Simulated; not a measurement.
# Ga4ErV2, r2SCAN: a self-consistent calculation at fixed positions

Program: an electronic-structure code (development build), plane waves with its own PAW datasets. The cell matches entry 1524857 of the Crystallography Open Database, at 1.050 times its volume per atom.

## Input

Lengths are in Å, energies in eV and positions fractional. Keys for the starting density, mixing and convergence are left out.

```yaml
crystal:
  lattice:
    - [-3.34625441, 3.34625441, 2.66125047]
    - [3.34625441, -3.34625441, 2.66125047]
    - [3.34625441, 3.34625441, -2.66125047]
  atoms:
    - { symbol: Ga, position: [0.302, 0.302, 0.604] }
    - { symbol: Ga, position: [0.302, 0.698, 0.0] }
    - { symbol: Ga, position: [0.698, 0.698, 0.396] }
    - { symbol: Ga, position: [0.698, 0.302, 0.0] }
    - { symbol: Er, position: [0.0, 0.0, 0.0] }
    - { symbol: V, position: [0.75, 0.25, 0.5] }
    - { symbol: V, position: [0.25, 0.75, 0.5] }
kpoints:
  mp_grid: { grid: [4, 4, 4], shift: [0.0, 0.0, 0.0] }
magnetization:
  spin_polarized: false
scf:
  occupations: { method: fermi_dirac, width: 0.0855 }
  lower_state_search: standard
hamiltonian:
  pseudopotentials: { kind: paw }
  xc: r2scan
basis:
  ecutwfc: 500
```

## Result

- Free energy: -33094.6849 eV per cell, -4727.8121 eV per atom (its zero depends on the PAW datasets)
- Energy extrapolated to zero smearing: -33094.4807 eV per cell
- Valence electrons: 100
- k-points at the start of the run: 36 (the crystal's symmetry wasn't imposed)
- Spin: not polarised

Electrons near each atom are the smooth valence density's integral over a sphere (radii in Å: Ga 1.40, Er 1.40, V 1.40). The spheres may overlap, only waves up to 11 Å⁻¹ are summed, and the values aren't ionic charges.

| Atom | Electrons |
|---|---|
| Ga 1 | 12.25 |
| Ga 2 | 12.25 |
| Ga 3 | 12.25 |
| Ga 4 | 12.25 |
| Er 5 | 20.02 |
| V 6 | 12.07 |
| V 7 | 12.07 |

Long-wave Fourier components of the smooth valence density, as its integral over the cell times exp(-iG·r), in electrons:

| h k l | d, Å | Re | Im |
|---|---|---|---|
| 1 -1 0 | 4.732 | 1.26 | 0.00 |
| 0 0 1 | 4.732 | 1.26 | 0.00 |
| 0 1 0 | 4.166 | 3.76 | 0.00 |
| 0 1 -1 | 4.166 | 3.76 | 0.00 |
| 1 0 0 | 4.166 | 3.76 | 0.00 |
| 1 0 -1 | 4.166 | 3.76 | 0.00 |
| 1 -1 -1 | 3.346 | 2.82 | 0.00 |
| 1 -1 1 | 3.346 | 2.82 | 0.00 |
| 1 1 -1 | 2.661 | 32.5 | 0.00 |
| 1 -2 0 | 2.609 | 21.6 | 0.00 |
| 0 1 1 | 2.609 | 21.6 | 0.00 |
| 1 0 1 | 2.609 | 21.6 | 0.00 |
| 1 0 -2 | 2.609 | 21.6 | 0.00 |
| 1 -2 1 | 2.609 | 21.6 | 0.00 |

This state isn't known to be the ground state.
